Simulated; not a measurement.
# Ga3ErV2, r2SCAN: a self-consistent calculation at fixed positions

Program: an electronic-structure code (development build), plane waves with its own PAW datasets. The cell is a crystal's, with a point defect. It was generated, and needn't be a real material.

## Input

Lengths are in Å, energies in eV and positions fractional. Keys for the starting density, mixing and convergence are left out.

```yaml
crystal:
  lattice:
    - [-0.017516, -0.001011, 5.25318]
    - [3.256156, -3.295255, 2.616213]
    - [3.288425, 3.310008, -2.638237]
  atoms:
    - { symbol: Ga, position: [0.349906, 0.904026, 0.584101] }
    - { symbol: Ga, position: [0.314031, 0.430589, 0.042979] }
    - { symbol: Ga, position: [0.77895, 0.944579, 0.338811] }
    - { symbol: Er, position: [0.979335, 0.089704, 0.001735] }
    - { symbol: V, position: [0.773913, 0.435116, 0.527409] }
    - { symbol: V, position: [0.362764, 0.462525, 0.61153] }
kpoints:
  mp_grid: { grid: [5, 4, 4], shift: [0.0, 0.5, 0.5] }
magnetization:
  spin_polarized: false
scf:
  occupations: { method: fermi_dirac, width: 0.0713 }
  lower_state_search: standard
hamiltonian:
  pseudopotentials: { kind: paw }
  xc: r2scan
basis:
  ecutwfc: 500
```

## Result

- Free energy: -29300.7344 eV per cell, -4883.4557 eV per atom (its zero depends on the PAW datasets)
- Energy extrapolated to zero smearing: -29300.5892 eV per cell
- Valence electrons: 87
- k-points at the start of the run: 40
- Spin: not polarised

Electrons near each atom are the smooth valence density's integral over a sphere (radii in Å: Ga 1.40, Er 1.40, V 1.40). The spheres may overlap, only waves up to 11 Å⁻¹ are summed, and the values aren't ionic charges.

| Atom | Electrons |
|---|---|
| Ga 1 | 12.32 |
| Ga 2 | 12.23 |
| Ga 3 | 12.11 |
| Er 4 | 20.06 |
| V 5 | 12.27 |
| V 6 | 12.27 |

Long-wave Fourier components of the smooth valence density, as its integral over the cell times exp(-iG·r), in electrons:

| h k l | d, Å | Re | Im |
|---|---|---|---|
| 0 0 1 | 4.659 | -5.27 | 1.82 |
| 0 1 0 | 4.638 | 4.48 | -11.0 |
| 1 1 -1 | 4.112 | -2.47 | 4.55 |
| 1 0 0 | 4.110 | 3.52 | -3.27 |
| 1 0 -1 | 4.110 | 7.23 | -1.37 |
| 1 1 0 | 4.083 | 20.4 | 2.34 |
| 0 1 -1 | 3.302 | 6.84 | -4.98 |
| 0 1 1 | 3.272 | 8.43 | -21.9 |
| 2 1 -1 | 2.627 | 20.1 | -11.6 |
| 1 1 -2 | 2.578 | 20.8 | -6.46 |
| 1 0 1 | 2.571 | 26.4 | -13.0 |
| 1 0 -2 | 2.571 | 27.2 | -17.2 |
| 1 -1 0 | 2.570 | 14.6 | 16.3 |
| 1 2 -1 | 2.564 | 3.77 | -18.8 |

This state isn't known to be the ground state.
